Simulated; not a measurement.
# Ho2Bi2, PBE +U: a self-consistent calculation at fixed positions

Program: an electronic-structure code (development build), plane waves with its own PAW datasets. The cell is strained, with displaced atoms. It was generated, and needn't be a real material.

## Input

Lengths are in Å, energies in eV and positions fractional. Keys for the starting density, mixing and convergence are left out.

```yaml
crystal:
  lattice:
    - [-6.447465, 3.333652, 3.259121]
    - [3.189821, 0.009908, 3.181391]
    - [3.160801, 3.168861, 0.038928]
  atoms:
    - { symbol: Ho, position: [0.009985, 0.978181, 0.064522], spin: 4.0 }
    - { symbol: Ho, position: [0.503652, 0.494044, 0.502296], spin: -4.0 }
    - { symbol: Bi, position: [0.159353, 0.726257, 0.727882], spin: 0.0 }
    - { symbol: Bi, position: [0.728604, 0.231566, 0.286711], spin: 0.0 }
kpoints:
  mp_grid: { grid: [3, 5, 5], shift: [0.0, 0.5, 0.0] }
magnetization:
  spin_polarized: true
scf:
  occupations: { method: gaussian, width: 0.0397 }
hamiltonian:
  pseudopotentials: { kind: paw }
  xc: pbe
  hubbard:
    projectors: all-electron-ortho-atomic
    sites: [{ species: Ho, l: f, u_eff: 4.3 }]
basis:
  ecutwfc: 420
```

## Result

- Free energy: -47432.3853 eV per cell, -11858.0963 eV per atom (its zero depends on the PAW datasets)
- Energy extrapolated to zero smearing: -47432.3828 eV per cell
- Valence electrons: 72
- k-points at the start of the run: 38
- Spin: collinear
- Total spin moment of the cell: about 0.2 μB

Electrons near each atom are the smooth valence density's integral over a sphere (radii in Å: Ho 1.40, Bi 1.40). The spheres may overlap, only waves up to 11 Å⁻¹ are summed, and the values aren't ionic charges. The spin moments are the program's own, from other spheres that don't overlap.

| Atom | Electrons | Spin moment, μB |
|---|---|---|
| Ho 1 | 18.89 | 3.96 |
| Ho 2 | 18.71 | -3.72 |
| Bi 3 | 13.17 | 0.00 |
| Bi 4 | 13.04 | -0.01 |

Long-wave Fourier components of the smooth valence density, as its integral over the cell times exp(-iG·r), in electrons:

| h k l | d, Å | Re | Im |
|---|---|---|---|
| 1 0 0 | 7.538 | 5.43 | 1.24 |
| 1 -1 -1 | 3.837 | -0.60 | 3.81 |
| 0 1 0 | 3.821 | -0.46 | 1.50 |
| 0 0 1 | 3.809 | -4.92 | -5.74 |
| 2 0 0 | 3.769 | 16.9 | -14.3 |
| 0 1 1 | 3.694 | 10.9 | -5.34 |
| 1 -1 0 | 3.678 | 11.5 | -8.07 |
| 1 0 -1 | 3.634 | 11.6 | -2.49 |
| 1 0 1 | 3.206 | 41.3 | -2.11 |
| 2 -1 -1 | 3.199 | 41.2 | 10.6 |
| 1 1 0 | 3.190 | 42.4 | 8.90 |
| 1 1 1 | 2.963 | -6.52 | -7.00 |
| 2 -1 0 | 2.955 | -5.77 | -5.73 |
| 2 0 -1 | 2.915 | -3.34 | 1.51 |

This state isn't known to be the ground state. An open f shell has many self-consistent states, and a run often ends in a higher one.
